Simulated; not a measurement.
# Te2Ni2Lu7, r2SCAN: a self-consistent calculation at fixed positions

Program: an electronic-structure code (development build), plane waves with its own PAW datasets. The cell matches entry 4344165 of the Crystallography Open Database, at 1.046 times its volume per atom.

## Input

Lengths are in Å, energies in eV and positions fractional. Keys for the starting density, mixing and convergence are left out.

```yaml
crystal:
  lattice:
    - [-1.937214, 7.656687, 4.758911]
    - [3.874428, 0.0, 0.0]
    - [1.937214, 7.656687, -4.758911]
  atoms:
    - { symbol: Te, position: [0.3389, 0.3389, 0.6611] }
    - { symbol: Ni, position: [0.3048, 0.0684, 0.168] }
    - { symbol: Ni, position: [0.832, 0.0684, 0.6952] }
    - { symbol: Te, position: [0.7335, 0.2335, 0.2665] }
    - { symbol: Lu, position: [0.0855, 0.7312, 0.6231] }
    - { symbol: Lu, position: [0.3769, 0.7312, 0.9145] }
    - { symbol: Lu, position: [0.0, 0.0, 0.0] }
    - { symbol: Lu, position: [0.716, 0.5823, 0.5514] }
    - { symbol: Lu, position: [0.4486, 0.5823, 0.284] }
    - { symbol: Lu, position: [0.6907, 0.376, 0.9387] }
    - { symbol: Lu, position: [0.0613, 0.376, 0.3093] }
kpoints:
  mp_grid: { grid: [3, 5, 3], shift: [0.5, 0.5, 0.5] }
magnetization:
  spin_polarized: false
scf:
  occupations: { method: fermi_dirac }
  lower_state_search: "off"
hamiltonian:
  pseudopotentials: { kind: paw }
  xc: r2scan
basis:
  ecutwfc: 500
```

## Result

- Free energy: -128893.9820 eV per cell, -11717.6347 eV per atom (its zero depends on the PAW datasets)
- Energy extrapolated to zero smearing: -128893.8551 eV per cell
- Valence electrons: 243
- k-points at the start of the run: 16
- Spin: not polarised

Electrons near each atom are the smooth valence density's integral over a sphere (radii in Å: Te 1.40, Ni 1.38, Lu 1.40). The spheres may overlap, only waves up to 11 Å⁻¹ are summed, and the values aren't ionic charges.

| Atom | Electrons |
|---|---|
| Te 1 | 14.30 |
| Ni 2 | 17.60 |
| Ni 3 | 17.60 |
| Te 4 | 14.29 |
| Lu 5 | 22.77 |
| Lu 6 | 22.77 |
| Lu 7 | 22.73 |
| Lu 8 | 22.81 |
| Lu 9 | 22.81 |
| Lu 10 | 22.82 |
| Lu 11 | 22.82 |

Long-wave Fourier components of the smooth valence density, as its integral over the cell times exp(-iG·r), in electrons:

| h k l | d, Å | Re | Im |
|---|---|---|---|
| 0 0 1 | 8.084 | 6.23 | -1.02 |
| 1 0 0 | 8.084 | 6.23 | 1.02 |
| 1 0 1 | 7.657 | -30.7 | 0.00 |
| 1 0 -1 | 4.759 | 5.29 | -19.6 |
| 1 0 2 | 4.498 | 2.55 | 0.92 |
| 2 0 1 | 4.498 | 2.55 | -0.92 |
| 0 0 2 | 4.042 | -9.11 | -9.91 |
| 2 0 0 | 4.042 | -9.11 | 9.91 |
| 2 0 2 | 3.828 | -3.05 | 0.00 |
| 0 1 1 | 3.756 | 8.72 | 0.00 |
| 1 -1 0 | 3.756 | 8.72 | 0.00 |
| 0 1 0 | 3.588 | -22.9 | -2.64 |
| 1 -1 -1 | 3.588 | -22.9 | -2.64 |
| 0 1 2 | 3.249 | 10.1 | 0.66 |

This state isn't known to be the ground state.
